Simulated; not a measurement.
# Ti2O4, a composed functional: a self-consistent calculation at fixed positions

Program: an electronic-structure code (development build), plane waves with its own PAW datasets. The cell matches entry 1530151 of the Crystallography Open Database, at 1.000 times its volume per atom.

## Input

Lengths are in Å, energies in eV and positions fractional. Keys for the starting density, mixing and convergence are left out.

```yaml
crystal:
  lattice:
    - [-1.89, 1.89, 4.755]
    - [1.89, -1.89, 4.755]
    - [1.89, 1.89, -4.755]
  atoms:
    - { symbol: Ti, position: [0.0, 0.0, 0.0], spin: 1.0 }
    - { symbol: Ti, position: [0.75, 0.25, 0.5], spin: 1.0 }
    - { symbol: O, position: [0.1775, 0.1775, 0.0] }
    - { symbol: O, position: [0.9275, 0.4275, 0.5] }
    - { symbol: O, position: [0.5725, 0.0725, 0.5] }
    - { symbol: O, position: [0.8225, 0.8225, 0.0] }
kpoints:
  mp_grid: { grid: [3, 3, 4], shift: [0, 0, 0] }
magnetization:
  spin_polarized: true
scf:
  occupations: { method: fermi_dirac }
hamiltonian:
  pseudopotentials: { kind: paw }
  xc:
    exchange: hjs_pbesol
    correlation: pbesol
    exx: { coeff: 0.19, omega: 0.254 }
basis:
  ecutwfc: 420
```

## Result

The hybrid ran on the mesh above. Its free energy and density were then corrected to a 5×5×7 mesh, by adding the change that a PBEsol run showed between the two meshes.

- Free energy: -7211.7953 eV per cell, -1201.9659 eV per atom (its zero depends on the PAW datasets)
- Valence electrons: 48
- k-points at the start of the run: 14
- Spin: collinear, with every site's spin moment under 0.01 μB

Electrons near each atom are the smooth valence density's integral over a sphere (radii in Å: Ti 1.40, O 0.95). The spheres may overlap, only waves up to 11 Å⁻¹ are summed, and the values aren't ionic charges.

| Atom | Electrons |
|---|---|
| Ti 1 | 13.01 |
| Ti 2 | 13.01 |
| O 3 | 5.93 |
| O 4 | 5.93 |
| O 5 | 5.93 |
| O 6 | 5.93 |

Long-wave Fourier components of the smooth valence density, as its integral over the cell times exp(-iG·r), in electrons:

| h k l | d, Å | Re | Im |
|---|---|---|---|
| 1 0 -1 | 3.513 | 12.3 | -12.3 |
| 0 1 0 | 3.513 | 12.3 | -12.3 |
| 0 1 -1 | 3.513 | 12.3 | 12.3 |
| 1 0 0 | 3.513 | 12.3 | 12.3 |
| 2 1 -2 | 2.429 | -1.66 | -1.66 |
| 1 2 -2 | 2.429 | -1.66 | 1.66 |
| 1 2 -1 | 2.429 | -1.66 | -1.66 |
| 2 1 -1 | 2.429 | -1.66 | 1.66 |
| 2 2 -2 | 2.377 | 7.69 | 0.00 |
| 2 0 -1 | 2.330 | 2.40 | 0.00 |
| 0 2 -1 | 2.330 | 2.40 | 0.00 |
| 1 1 0 | 2.330 | 2.40 | 0.00 |
| 1 1 -2 | 2.330 | 2.40 | 0.00 |
| 1 -1 1 | 1.890 | 20.4 | 0.00 |

This state isn't known to be the ground state.
